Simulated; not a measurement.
# Ni3SmSn2, r2SCAN with spin-orbit coupling: a self-consistent calculation at fixed positions

Program: an electronic-structure code (development build), plane waves with its own PAW datasets. The cell is a known structure type with other elements put in, at an estimated volume. It was generated, and needn't be a real material.

## Input

Lengths are in Å, energies in eV and positions fractional. Keys for the starting density, mixing and convergence are left out.

```yaml
crystal:
  lattice:
    - [2.946987, 5.104327, 0.0]
    - [-2.946987, 5.104327, 0.0]
    - [0.0, 0.0, 3.517353]
  atoms:
    - { symbol: Ni, position: [0.5, 0.5, 0.5], spin: 2, spin_axis: [0.0, 0.0, 1.0] }
    - { symbol: Ni, position: [0.5, 0.0, 0.5], spin: -2, spin_axis: [0.0, 0.0, 1.0] }
    - { symbol: Ni, position: [0.0, 0.5, 0.5], spin: 2, spin_axis: [0.0, 0.0, 1.0] }
    - { symbol: Sm, position: [0.0, 0.0, 0.0], spin: -5, spin_axis: [0.0, 0.0, 1.0] }
    - { symbol: Sn, position: [0.3333, 0.3334, 0.0] }
    - { symbol: Sn, position: [0.6666, 0.6667, 0.0] }
kpoints:
  mp_grid: { grid: [4, 4, 5], shift: [0.0, 0.0, 0.5] }
magnetization:
  noncollinear: true
  spin_orbit: true
scf:
  occupations: { method: fermi_dirac }
hamiltonian:
  pseudopotentials: { kind: paw_fr }
  xc: r2scan
basis:
  ecutwfc: 500
```

## Result

- Free energy: -37830.0284 eV per cell, -6305.0047 eV per atom (its zero depends on the PAW datasets)
- Energy extrapolated to zero smearing: -37829.9338 eV per cell
- Valence electrons: 98
- k-points at the start of the run: 48
- Spin: spinor wavefunctions
- Total spin moment of the cell: about (0.0, 0.0, -6.2) μB

Electrons near each atom are the smooth valence density's integral over a sphere (radii in Å: Ni 1.38, Sm 1.40, Sn 1.40). The spheres may overlap, only waves up to 11 Å⁻¹ are summed, and the values aren't ionic charges. The spin moments are the program's own, under a smooth weight round each atom that overlaps its neighbours', so an atom can show some of a neighbour's spin and they needn't add up to the total.

| Atom | Electrons | Spin moment (x, y, z), μB |
|---|---|---|
| Ni 1 | 17.86 | 0.00, 0.00, -0.06 |
| Ni 2 | 17.87 | 0.00, 0.00, -0.07 |
| Ni 3 | 17.87 | 0.00, 0.00, -0.07 |
| Sm 4 | 13.66 | 0.00, 0.00, -5.33 |
| Sn 5 | 12.71 | 0.00, 0.00, -0.01 |
| Sn 6 | 12.71 | 0.00, 0.00, -0.01 |

Long-wave Fourier components of the smooth valence density, as its integral over the cell times exp(-iG·r), in electrons:

| h k l | d, Å | Re | Im |
|---|---|---|---|
| 0 1 0 | 5.104 | -15.1 | 0.00 |
| 1 0 0 | 5.104 | -15.1 | 0.00 |
| 1 1 0 | 5.104 | -15.1 | 0.00 |
| 0 0 1 | 3.517 | -15.5 | 0.00 |
| 1 -1 0 | 2.947 | 11.0 | 0.01 |
| 1 2 0 | 2.947 | 11.0 | -0.01 |
| 2 1 0 | 2.947 | 11.0 | 0.01 |
| 0 1 1 | 2.896 | 14.0 | 0.00 |
| 0 1 -1 | 2.896 | 14.0 | 0.00 |
| 1 0 1 | 2.896 | 14.0 | 0.00 |
| 1 0 -1 | 2.896 | 14.0 | 0.00 |
| 1 1 1 | 2.896 | 14.0 | 0.00 |
| 1 1 -1 | 2.896 | 14.0 | 0.00 |
| 0 2 0 | 2.552 | 37.8 | 0.00 |

This state isn't known to be the ground state. An open f shell has many self-consistent states, and a run often ends in a higher one.
